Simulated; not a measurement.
# HgAs2O6Tl3Br3, r2SCAN: a self-consistent calculation at fixed positions

Program: an electronic-structure code (development build), plane waves with its own PAW datasets. The cell is a stack of two films. It was generated, and needn't be a real material.

## Input

Lengths are in Å, energies in eV and positions fractional. Keys for the starting density, mixing and convergence are left out.

```yaml
crystal:
  lattice:
    - [5.224789, 0.006301, 0.041937]
    - [-0.005391, -4.512657, -0.109614]
    - [0.104462, 0.319133, 13.235111]
  atoms:
    - { symbol: Hg, position: [0.915749, 0.727327, 0.166852] }
    - { symbol: As, position: [0.419373, 0.231216, 0.274024] }
    - { symbol: As, position: [0.414831, 0.240667, 0.054943] }
    - { symbol: O, position: [0.102282, 0.0313, 0.295423] }
    - { symbol: O, position: [0.540558, 0.035111, 0.165818] }
    - { symbol: O, position: [0.11186, 0.034044, 0.038962] }
    - { symbol: O, position: [0.297955, 0.441395, 0.163918] }
    - { symbol: O, position: [0.727229, 0.449259, 0.039772] }
    - { symbol: O, position: [0.725894, 0.447045, 0.289394] }
    - { symbol: Tl, position: [0.807921, 0.705796, 0.465378] }
    - { symbol: Tl, position: [0.302116, 0.694755, 0.675914] }
    - { symbol: Tl, position: [0.796918, 0.704223, 0.882346] }
    - { symbol: Br, position: [0.294138, 0.196283, 0.465443] }
    - { symbol: Br, position: [0.812282, 0.19672, 0.673774] }
    - { symbol: Br, position: [0.305328, 0.215749, 0.878411] }
kpoints:
  mp_grid: { grid: [4, 4, 2], shift: [0.5, 0.5, 0.0] }
magnetization:
  spin_polarized: false
scf:
  occupations: { method: fermi_dirac }
  lower_state_search: "off"
hamiltonian:
  pseudopotentials: { kind: paw }
  xc: r2scan
basis:
  ecutwfc: 500
```

## Result

- Free energy: -69715.4947 eV per cell, -4647.6996 eV per atom (its zero depends on the PAW datasets)
- Energy extrapolated to zero smearing: -69715.4614 eV per cell
- Valence electrons: 146
- k-points at the start of the run: 16
- Spin: not polarised

Electrons near each atom are the smooth valence density's integral over a sphere (radii in Å: Hg 1.40, As 1.40, O 0.95, Tl 1.40, Br 1.40). The spheres may overlap, only waves up to 11 Å⁻¹ are summed, and the values aren't ionic charges.

| Atom | Electrons |
|---|---|
| Hg 1 | 18.39 |
| As 2 | 15.04 |
| As 3 | 15.20 |
| O 4 | 5.54 |
| O 5 | 5.82 |
| O 6 | 5.59 |
| O 7 | 5.81 |
| O 8 | 5.58 |
| O 9 | 5.56 |
| Tl 10 | 11.12 |
| Tl 11 | 11.11 |
| Tl 12 | 11.15 |
| Br 13 | 6.06 |
| Br 14 | 6.06 |
| Br 15 | 6.12 |

Long-wave Fourier components of the smooth valence density, as its integral over the cell times exp(-iG·r), in electrons:

| h k l | d, Å | Re | Im |
|---|---|---|---|
| 0 0 1 | 13.222 | 22.3 | -34.7 |
| 0 0 2 | 6.611 | -10.1 | -19.4 |
| 1 0 0 | 5.224 | -5.03 | 0.82 |
| 1 0 1 | 4.885 | -2.78 | 2.64 |
| 1 0 -1 | 4.833 | -3.47 | -2.99 |
| 0 1 0 | 4.509 | -3.85 | -3.42 |
| 0 0 3 | 4.407 | -5.81 | 0.56 |
| 0 1 -1 | 4.332 | 13.7 | -5.73 |
| 0 1 1 | 4.206 | -13.9 | -10.4 |
| 1 0 2 | 4.131 | -6.84 | 6.21 |
| 1 0 -2 | 4.068 | 9.48 | 4.37 |
| 0 1 -2 | 3.812 | -3.33 | -3.24 |
| 0 1 2 | 3.644 | 3.47 | -0.73 |
| 1 -1 0 | 3.416 | 29.0 | -47.4 |

This state isn't known to be the ground state.
